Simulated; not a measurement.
# PdPtF6, r2SCAN with spin-orbit coupling: a self-consistent calculation at fixed positions

Program: an electronic-structure code (development build), plane waves with its own PAW datasets. The cell is strained, with displaced atoms. It was generated, and needn't be a real material.

## Input

Lengths are in Å, energies in eV and positions fractional. Keys for the starting density, mixing and convergence are left out.

```yaml
crystal:
  lattice:
    - [5.005507, 0.000126, 0.000748]
    - [-2.502645, 4.340479, -0.002127]
    - [0.000636, -2.895609, 4.74974]
  atoms:
    - { symbol: Pd, position: [0.036697, 0.023166, 0.011615], spin: 1, spin_axis: [0.00011, -0.52053, 0.85384] }
    - { symbol: Pt, position: [0.536404, 0.021233, 0.493511] }
    - { symbol: F, position: [0.257661, 0.219274, 0.763322] }
    - { symbol: F, position: [0.537734, 0.824476, 0.703924] }
    - { symbol: F, position: [0.878302, 0.43571, 0.698761] }
    - { symbol: F, position: [0.748795, 0.872954, 0.262021] }
    - { symbol: F, position: [0.471388, 0.157587, 0.297761] }
    - { symbol: F, position: [0.090751, 0.520892, 0.244014] }
kpoints:
  mp_grid: { grid: [4, 5, 4], shift: [0.5, 0.0, 0.0] }
magnetization:
  noncollinear: true
  spin_orbit: true
scf:
  occupations: { method: fermi_dirac }
hamiltonian:
  pseudopotentials: { kind: paw_fr }
  xc: r2scan
basis:
  ecutwfc: 500
```

## Result

- Free energy: -24339.1348 eV per cell, -3042.3919 eV per atom (its zero depends on the PAW datasets)
- Energy extrapolated to zero smearing: -24339.1276 eV per cell
- Valence electrons: 78
- k-points at the start of the run: 80
- Spin: spinor wavefunctions
- Total spin moment of the cell: about (0.0, -1.0, 1.7) μB

Electrons near each atom are the smooth valence density's integral over a sphere (radii in Å: Pd 1.40, Pt 1.40, F 0.96). The spheres may overlap, only waves up to 11 Å⁻¹ are summed, and the values aren't ionic charges. The spin moments are the program's own, under a smooth weight round each atom that overlaps its neighbours', so an atom can show some of a neighbour's spin and they needn't add up to the total.

| Atom | Electrons | Spin moment (x, y, z), μB |
|---|---|---|
| Pd 1 | 16.86 | 0.00, -0.68, 1.11 |
| Pt 2 | 19.12 | -0.02, -0.05, 0.10 |
| F 3 | 6.67 | 0.00, -0.07, 0.12 |
| F 4 | 6.80 | -0.01, -0.05, 0.08 |
| F 5 | 6.95 | 0.00, -0.04, 0.06 |
| F 6 | 6.83 | 0.00, -0.04, 0.08 |
| F 7 | 7.07 | -0.01, -0.05, 0.08 |
| F 8 | 6.70 | 0.00, -0.08, 0.13 |

Long-wave Fourier components of the smooth valence density, as the integral over the cell of the density times exp(-iG·r), in electrons:

| h k l | d, Å | Re | Im |
|---|---|---|---|
| 0 0 1 | 4.749 | -4.86 | -1.88 |
| 0 1 -1 | 4.153 | -2.93 | 4.01 |
| 1 0 0 | 4.148 | -2.10 | 1.03 |
| 1 -1 0 | 4.147 | -4.08 | 3.78 |
| 0 1 0 | 3.705 | 25.0 | -6.34 |
| 1 -1 1 | 3.705 | 27.3 | 0.18 |
| 1 0 -1 | 3.704 | 24.6 | -6.60 |
| 0 1 -2 | 2.754 | 16.2 | -4.33 |
| 1 0 1 | 2.752 | 23.8 | -8.18 |
| 1 -1 -1 | 2.751 | 23.5 | -3.47 |
| 1 1 -1 | 2.505 | 1.38 | -5.97 |
| 1 -2 1 | 2.505 | 2.60 | -0.59 |
| 2 -1 0 | 2.503 | 9.26 | -7.50 |
| 1 -1 2 | 2.382 | 7.05 | -1.30 |

This state isn't known to be the ground state.
